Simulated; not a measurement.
# Mo2La2S4O2, PBE: a self-consistent calculation at fixed positions

Program: an electronic-structure code (development build), plane waves with its own PAW datasets. The cell is a known structure type with other elements put in, at an estimated volume. It was generated, and needn't be a real material.

## Input

Lengths are in Å, energies in eV and positions fractional. Keys for the starting density, mixing and convergence are left out.

```yaml
crystal:
  lattice:
    - [0.0, 0.0, 3.716014]
    - [0.009744, -7.978933, 0.0]
    - [5.779239, 0.0, 1.858007]
  atoms:
    - { symbol: Mo, position: [0.5, 0.5, 0.0] }
    - { symbol: Mo, position: [0.0, 0.0, 0.0] }
    - { symbol: La, position: [0.26555, 0.79203, 0.4689] }
    - { symbol: La, position: [0.73445, 0.20797, 0.5311] }
    - { symbol: S, position: [0.5426, 0.8019, 0.9148] }
    - { symbol: S, position: [0.4574, 0.1981, 0.0852] }
    - { symbol: O, position: [0.8348, 0.9404, 0.3304] }
    - { symbol: O, position: [0.1652, 0.0596, 0.6696] }
    - { symbol: S, position: [0.865, 0.5299, 0.27] }
    - { symbol: S, position: [0.135, 0.4701, 0.73] }
kpoints:
  mp_grid: { grid: [5, 3, 3], shift: [0.0, 0.0, 0.0] }
magnetization:
  spin_polarized: false
scf:
  occupations: { method: fermi_dirac, width: 0.121 }
  lower_state_search: "off"
hamiltonian:
  pseudopotentials: { kind: paw }
  xc: pbe
basis:
  ecutwfc: 420
```

## Result

- Free energy: -27167.1634 eV per cell, -2716.7163 eV per atom (its zero depends on the PAW datasets)
- Energy extrapolated to zero smearing: -27166.9049 eV per cell
- Valence electrons: 86
- k-points at the start of the run: 23
- Spin: not polarised

Electrons near each atom are the smooth valence density's integral over a sphere (radii in Å: Mo 1.40, La 1.40, S 1.32, O 0.95). The spheres may overlap, only waves up to 11 Å⁻¹ are summed, and the values aren't ionic charges.

| Atom | Electrons |
|---|---|
| Mo 1 | 12.77 |
| Mo 2 | 12.97 |
| La 3 | 8.29 |
| La 4 | 8.29 |
| S 5 | 5.53 |
| S 6 | 5.53 |
| O 7 | 5.78 |
| O 8 | 5.78 |
| S 9 | 5.51 |
| S 10 | 5.51 |

Long-wave Fourier components of the smooth valence density, as its integral over the cell times exp(-iG·r), in electrons:

| h k l | d, Å | Re | Im |
|---|---|---|---|
| 0 1 0 | 7.979 | 8.41 | 0.00 |
| 0 0 1 | 5.779 | 9.29 | 0.00 |
| 0 1 1 | 4.683 | -1.46 | 0.00 |
| 0 1 -1 | 4.678 | -8.42 | 0.00 |
| 0 2 0 | 3.990 | 17.8 | 0.00 |
| 1 0 0 | 3.538 | 1.95 | 0.00 |
| 1 0 1 | 3.538 | 1.95 | 0.00 |
| 0 2 1 | 3.285 | 18.7 | 0.00 |
| 0 2 -1 | 3.281 | 13.9 | 0.00 |
| 1 1 1 | 3.235 | 11.5 | 0.00 |
| 1 -1 0 | 3.235 | 11.5 | 0.00 |
| 1 1 0 | 3.234 | 18.4 | 0.00 |
| 1 -1 1 | 3.234 | 18.4 | 0.00 |
| 0 0 2 | 2.890 | 14.8 | 0.00 |

This state isn't known to be the ground state.
